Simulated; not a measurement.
# Rh6CaAs4, a composed functional: a self-consistent calculation at fixed positions

Program: an electronic-structure code (development build), plane waves with its own PAW datasets. The cell is strained, with displaced atoms. It was generated, and needn't be a real material.

## Input

Lengths are in Å, energies in eV and positions fractional. Keys for the starting density, mixing and convergence are left out.

```yaml
crystal:
  lattice:
    - [7.143974, -0.066068, -0.073041]
    - [-3.629203, 6.486775, -0.068615]
    - [-0.038087, -0.063304, 3.914338]
  atoms:
    - { symbol: Rh, position: [0.516666, 0.468812, 0.998105] }
    - { symbol: Rh, position: [0.960236, 0.458175, 0.007933] }
    - { symbol: Rh, position: [0.519662, 0.066167, 0.037462] }
    - { symbol: Ca, position: [0.99482, 0.012419, 0.014812] }
    - { symbol: As, position: [0.786632, 0.189232, 0.502708] }
    - { symbol: As, position: [0.353557, 0.202264, 0.519515] }
    - { symbol: As, position: [0.829803, 0.615805, 0.481219] }
    - { symbol: As, position: [0.35537, 0.657141, 0.989858] }
    - { symbol: Rh, position: [0.203477, 0.81204, 0.492662] }
    - { symbol: Rh, position: [0.587206, 0.787017, 0.515782] }
    - { symbol: Rh, position: [0.246484, 0.406843, 0.4667] }
kpoints:
  mp_grid: { grid: [3, 3, 5], shift: [0.0, 0.5, 0.5] }
magnetization:
  spin_polarized: false
scf:
  occupations: { method: fermi_dirac, width: 0.0498 }
  lower_state_search: "off"
hamiltonian:
  pseudopotentials: { kind: paw }
  xc: { exchange: { b88: 0.4, slater: 0.6 }, correlation: pbesol }
basis:
  ecutwfc: 420
```

## Result

- Free energy: -58848.5014 eV per cell, -5349.8638 eV per atom (its zero depends on the PAW datasets)
- Energy extrapolated to zero smearing: -58848.4776 eV per cell
- Valence electrons: 172
- k-points at the start of the run: 23
- Spin: not polarised

Electrons near each atom are the smooth valence density's integral over a sphere (radii in Å: Rh 1.40, Ca 1.40, As 1.40). The spheres may overlap, only waves up to 11 Å⁻¹ are summed, and the values aren't ionic charges.

| Atom | Electrons |
|---|---|
| Rh 1 | 16.55 |
| Rh 2 | 16.26 |
| Rh 3 | 16.24 |
| Ca 4 | 8.51 |
| As 5 | 14.18 |
| As 6 | 14.89 |
| As 7 | 14.23 |
| As 8 | 14.84 |
| Rh 9 | 16.33 |
| Rh 10 | 16.44 |
| Rh 11 | 16.89 |

Long-wave Fourier components of the smooth valence density, as its integral over the cell times exp(-iG·r), in electrons:

| h k l | d, Å | Re | Im |
|---|---|---|---|
| 0 1 0 | 6.450 | -19.1 | 1.58 |
| 1 -1 0 | 6.298 | -10.2 | 6.35 |
| 1 0 0 | 6.200 | -22.0 | -10.7 |
| 0 0 1 | 3.912 | -16.3 | -5.13 |
| 1 -2 0 | 3.715 | -9.03 | -3.44 |
| 1 1 0 | 3.654 | -4.83 | 2.20 |
| 2 -1 0 | 3.571 | -11.9 | -16.3 |
| 0 1 -1 | 3.395 | -7.44 | -4.68 |
| 1 0 -1 | 3.360 | -6.33 | 4.02 |
| 1 -1 -1 | 3.326 | -8.24 | 1.46 |
| 1 -1 1 | 3.320 | -10.2 | 6.15 |
| 0 1 1 | 3.297 | -10.4 | -3.61 |
| 1 0 1 | 3.260 | -7.35 | 0.81 |
| 0 2 0 | 3.225 | 0.81 | -8.91 |

This state isn't known to be the ground state.
